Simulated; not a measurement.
# K2MnN2, HSE06: a self-consistent calculation at fixed positions

Program: an electronic-structure code (development build), plane waves with its own PAW datasets. The cell is a known structure type with other elements put in, at an estimated volume. It was generated, and needn't be a real material.

## Input

Lengths are in Å, energies in eV and positions fractional. Keys for the starting density, mixing and convergence are left out.

```yaml
crystal:
  lattice:
    - [0.0, 3.97537452, 0.0]
    - [3.97537452, 0.0, 0.0]
    - [1.98768676, 1.98768676, -6.45585943]
  atoms:
    - { symbol: K, position: [0.6574, 0.6574, 0.6852] }
    - { symbol: K, position: [0.3426, 0.3426, 0.3148] }
    - { symbol: Mn, position: [0.0, 0.0, 0.0], spin: 4.5 }
    - { symbol: "N", position: [0.8686, 0.8686, 0.2628] }
    - { symbol: "N", position: [0.1314, 0.1314, 0.7372] }
kpoints:
  mp_grid: { grid: [3, 3, 2], shift: [0, 0, 0] }
magnetization:
  spin_polarized: true
scf:
  occupations: { method: fermi_dirac, width: 0.0637 }
hamiltonian:
  pseudopotentials: { kind: paw }
  xc: hse06
basis:
  ecutwfc: 420
```

## Result

The hybrid ran on the mesh above. Its free energy and density were then corrected to a 5×5×3 mesh, by adding the change that a PBE run showed between the two meshes.

- Free energy: -7740.7213 eV per cell, -1548.1443 eV per atom (its zero depends on the PAW datasets)
- Valence electrons: 43
- k-points at the start of the run: 8
- Spin: collinear
- Total spin moment of the cell: about 2.9 μB

Electrons near each atom are the smooth valence density's integral over a sphere (radii in Å: K 1.40, Mn 1.40, N 1.02). The spheres may overlap, only waves up to 11 Å⁻¹ are summed, and the values aren't ionic charges. The spin moments are the program's own, from other spheres that don't overlap.

| Atom | Electrons | Spin moment, μB |
|---|---|---|
| K 1 | 7.90 | 0.00 |
| K 2 | 7.90 | 0.00 |
| Mn 3 | 15.53 | 2.60 |
| N 4 | 4.83 | -0.36 |
| N 5 | 4.83 | -0.36 |

Long-wave Fourier components of the smooth valence density, as its integral over the cell times exp(-iG·r), in electrons:

| h k l | d, Å | Re | Im |
|---|---|---|---|
| 0 0 1 | 6.456 | 6.64 | 0.00 |
| 0 1 0 | 3.799 | 10.5 | 0.00 |
| 0 1 1 | 3.799 | 10.5 | 0.00 |
| 1 0 0 | 3.799 | 10.5 | 0.00 |
| 1 0 1 | 3.799 | 10.5 | 0.00 |
| 0 0 2 | 3.228 | -4.22 | 0.00 |
| 0 1 2 | 2.920 | 14.5 | 0.00 |
| 0 1 -1 | 2.920 | 14.5 | 0.00 |
| 1 0 2 | 2.920 | 14.5 | 0.00 |
| 1 0 -1 | 2.920 | 14.5 | 0.00 |
| 1 1 1 | 2.811 | 26.0 | 0.00 |
| 1 -1 0 | 2.811 | 26.0 | 0.00 |
| 1 1 0 | 2.577 | 5.31 | 0.00 |
| 1 1 2 | 2.577 | 5.31 | 0.00 |

This state isn't known to be the ground state.
